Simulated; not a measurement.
# Tl2S2, PBEsol: a self-consistent calculation at fixed positions

Program: an electronic-structure code (development build), plane waves with its own PAW datasets. The cell is a known structure type with other elements put in, then strained and with its atoms displaced. It was generated, and needn't be a real material.

## Input

Lengths are in Å, energies in eV and positions fractional. Keys for the starting density, mixing and convergence are left out.

```yaml
crystal:
  lattice:
    - [4.038874, -0.030055, -0.008039]
    - [2.061922, -5.706863, -0.011729]
    - [0.009218, -0.006254, -4.615041]
  atoms:
    - { symbol: Tl, position: [0.405889, 0.213236, 0.745938] }
    - { symbol: Tl, position: [0.625641, 0.781556, 0.241272] }
    - { symbol: S, position: [0.12897, 0.742596, 0.745366] }
    - { symbol: S, position: [0.846193, 0.277592, 0.257887] }
kpoints:
  mp_grid: { grid: [5, 3, 4], shift: [0.5, 0.5, 0.0] }
magnetization:
  spin_polarized: false
scf:
  occupations: { method: fermi_dirac }
  lower_state_search: "off"
hamiltonian:
  pseudopotentials: { kind: paw }
  xc: pbesol
basis:
  ecutwfc: 420
```

## Result

- Free energy: -24361.0284 eV per cell, -6090.2571 eV per atom (its zero depends on the PAW datasets)
- Energy extrapolated to zero smearing: -24360.9758 eV per cell
- Valence electrons: 38
- k-points at the start of the run: 31
- Spin: not polarised

Electrons near each atom are the smooth valence density's integral over a sphere (radii in Å: Tl 1.40, S 1.32). The spheres may overlap, only waves up to 11 Å⁻¹ are summed, and the values aren't ionic charges.

| Atom | Electrons |
|---|---|
| Tl 1 | 11.11 |
| Tl 2 | 11.12 |
| S 3 | 5.02 |
| S 4 | 5.03 |

Long-wave Fourier components of the smooth valence density, as its integral over the cell times exp(-iG·r), in electrons:

| h k l | d, Å | Re | Im |
|---|---|---|---|
| 0 1 0 | 5.691 | 3.46 | 0.13 |
| 0 0 1 | 4.615 | -0.05 | 0.02 |
| 1 1 0 | 3.824 | -8.30 | 1.18 |
| 1 0 0 | 3.788 | -8.50 | 1.64 |
| 0 1 1 | 3.589 | 9.25 | 1.39 |
| 0 1 -1 | 3.580 | -9.08 | 0.02 |
| 1 1 1 | 2.951 | -12.2 | 0.34 |
| 1 1 -1 | 2.938 | 11.5 | -0.91 |
| 1 0 1 | 2.932 | 12.1 | -0.23 |
| 1 0 -1 | 2.924 | -12.5 | 0.84 |
| 0 2 0 | 2.846 | -16.2 | 0.19 |
| 1 2 0 | 2.786 | 2.03 | -0.20 |
| 1 -1 0 | 2.745 | 2.11 | -1.17 |
| 0 2 1 | 2.425 | 5.08 | 0.20 |

This state isn't known to be the ground state.
